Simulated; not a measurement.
# In2Er2, PBE: a self-consistent calculation at fixed positions

Program: an electronic-structure code (development build), plane waves with its own PAW datasets. The cell matches entry 2310306 of the Crystallography Open Database, at 0.984 times its volume per atom.

## Input

Lengths are in Å, energies in eV and positions fractional. Keys for the starting density, mixing and convergence are left out.

```yaml
crystal:
  lattice:
    - [3.72526988, 3.72526988, 0.0]
    - [0.0, 3.72526988, 3.72526988]
    - [3.72526988, 0.0, 3.72526988]
  atoms:
    - { symbol: In, position: [0.25, 0.25, 0.25] }
    - { symbol: In, position: [0.75, 0.75, 0.75] }
    - { symbol: Er, position: [0.0, 0.0, 0.0] }
    - { symbol: Er, position: [0.5, 0.5, 0.5] }
kpoints:
  mp_grid: { grid: [4, 4, 4], shift: [0.0, 0.0, 0.0] }
magnetization:
  spin_polarized: true
scf:
  occupations: { method: fermi_dirac }
hamiltonian:
  pseudopotentials: { kind: paw }
  xc: pbe
basis:
  ecutwfc: 420
```

## Result

- Free energy: -35372.2240 eV per cell, -8843.0560 eV per atom (its zero depends on the PAW datasets)
- Energy extrapolated to zero smearing: -35372.0561 eV per cell
- Valence electrons: 70
- k-points at the start of the run: 36 (the crystal's symmetry wasn't imposed)
- Spin: collinear
- Total spin moment of the cell: about 5.0 μB

Electrons near each atom are the smooth valence density's integral over a sphere (radii in Å: In 1.40, Er 1.40). The spheres may overlap, only waves up to 11 Å⁻¹ are summed, and the values aren't ionic charges. The spin moments are the program's own, from other spheres that don't overlap.

| Atom | Electrons | Spin moment, μB |
|---|---|---|
| In 1 | 11.56 | 0.00 |
| In 2 | 11.56 | 0.00 |
| Er 3 | 19.95 | 2.49 |
| Er 4 | 19.95 | 2.48 |

Long-wave Fourier components of the smooth valence density, as its integral over the cell times exp(-iG·r), in electrons:

| h k l | d, Å | Re | Im |
|---|---|---|---|
| 0 1 1 | 3.725 | 14.8 | 0.00 |
| 1 0 1 | 3.725 | 14.8 | 0.00 |
| 1 1 0 | 3.725 | 14.8 | 0.00 |
| 0 1 -1 | 2.634 | 39.7 | 0.00 |
| 1 0 -1 | 2.634 | 39.7 | 0.00 |
| 1 1 2 | 2.634 | 39.7 | 0.00 |
| 1 2 1 | 2.634 | 39.7 | 0.00 |
| 1 -1 0 | 2.634 | 39.7 | 0.00 |
| 2 1 1 | 2.634 | 39.7 | 0.00 |
| 0 0 2 | 2.151 | 11.9 | 0.00 |
| 0 2 0 | 2.151 | 11.9 | 0.00 |
| 2 0 0 | 2.151 | 11.9 | 0.00 |
| 2 2 2 | 2.151 | 11.9 | 0.00 |
| 0 2 2 | 1.863 | 27.3 | 0.00 |

This state isn't known to be the ground state. An open f shell has many self-consistent states, and a run often ends in a higher one.
